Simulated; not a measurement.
# NiGa6Gd2, PBE: a self-consistent calculation at fixed positions

Program: an electronic-structure code (development build), plane waves with its own PAW datasets. The cell is disordered. It was generated, and needn't be a real material.

## Input

Lengths are in Å, energies in eV and positions fractional. Keys for the starting density, mixing and convergence are left out.

```yaml
crystal:
  lattice:
    - [5.585029, -0.091941, -0.805082]
    - [1.245442, 5.220648, -0.684449]
    - [1.484625, -0.146783, 6.051855]
  atoms:
    - { symbol: Ni, position: [0.08386, 0.820591, 0.258777] }
    - { symbol: Ga, position: [0.607802, 0.918381, 0.257392] }
    - { symbol: Ga, position: [0.329276, 0.981453, 0.968406] }
    - { symbol: Ga, position: [0.841557, 0.634836, 0.539556] }
    - { symbol: Ga, position: [0.407864, 0.373586, 0.166482] }
    - { symbol: Ga, position: [0.77951, 0.94389, 0.87517] }
    - { symbol: Ga, position: [0.311387, 0.882298, 0.573069] }
    - { symbol: Gd, position: [0.468019, 0.355905, 0.677089] }
    - { symbol: Gd, position: [0.904564, 0.427383, 0.007536] }
kpoints:
  mp_grid: { grid: [4, 4, 3], shift: [0.5, 0.5, 0.0] }
magnetization:
  spin_polarized: false
scf:
  occupations: { method: fermi_dirac }
  lower_state_search: "off"
hamiltonian:
  pseudopotentials: { kind: paw }
  xc: pbe
basis:
  ecutwfc: 420
```

## Result

- Free energy: -47189.4873 eV per cell, -5243.2764 eV per atom (its zero depends on the PAW datasets)
- Energy extrapolated to zero smearing: -47188.6420 eV per cell
- Valence electrons: 132
- k-points at the start of the run: 24
- Spin: not polarised

Electrons near each atom are the smooth valence density's integral over a sphere (radii in Å: Ni 1.38, Ga 1.40, Gd 1.40). The spheres may overlap, only waves up to 11 Å⁻¹ are summed, and the values aren't ionic charges.

| Atom | Electrons |
|---|---|
| Ni 1 | 17.52 |
| Ga 2 | 12.24 |
| Ga 3 | 12.30 |
| Ga 4 | 12.01 |
| Ga 5 | 12.07 |
| Ga 6 | 12.22 |
| Ga 7 | 12.11 |
| Gd 8 | 15.97 |
| Gd 9 | 15.91 |

Long-wave Fourier components of the smooth valence density, as its integral over the cell times exp(-iG·r), in electrons:

| h k l | d, Å | Re | Im |
|---|---|---|---|
| 0 0 1 | 6.161 | 10.9 | -6.79 |
| 1 0 0 | 5.451 | -7.98 | -1.70 |
| 0 1 0 | 5.229 | 9.50 | 15.5 |
| 1 0 1 | 4.355 | -0.45 | -5.37 |
| 1 1 0 | 4.331 | -8.77 | 10.4 |
| 0 1 -1 | 4.239 | -9.48 | -11.0 |
| 1 0 -1 | 3.855 | 12.5 | 13.2 |
| 0 1 1 | 3.775 | 17.5 | -20.6 |
| 1 1 1 | 3.544 | 1.74 | -4.76 |
| 1 1 -1 | 3.543 | -13.5 | -1.39 |
| 1 -1 0 | 3.388 | -4.71 | -29.7 |
| 1 -1 1 | 3.179 | -7.32 | 15.4 |
| 0 0 2 | 3.080 | -1.03 | -14.0 |
| 1 0 2 | 2.834 | -1.93 | 19.1 |

This state isn't known to be the ground state.
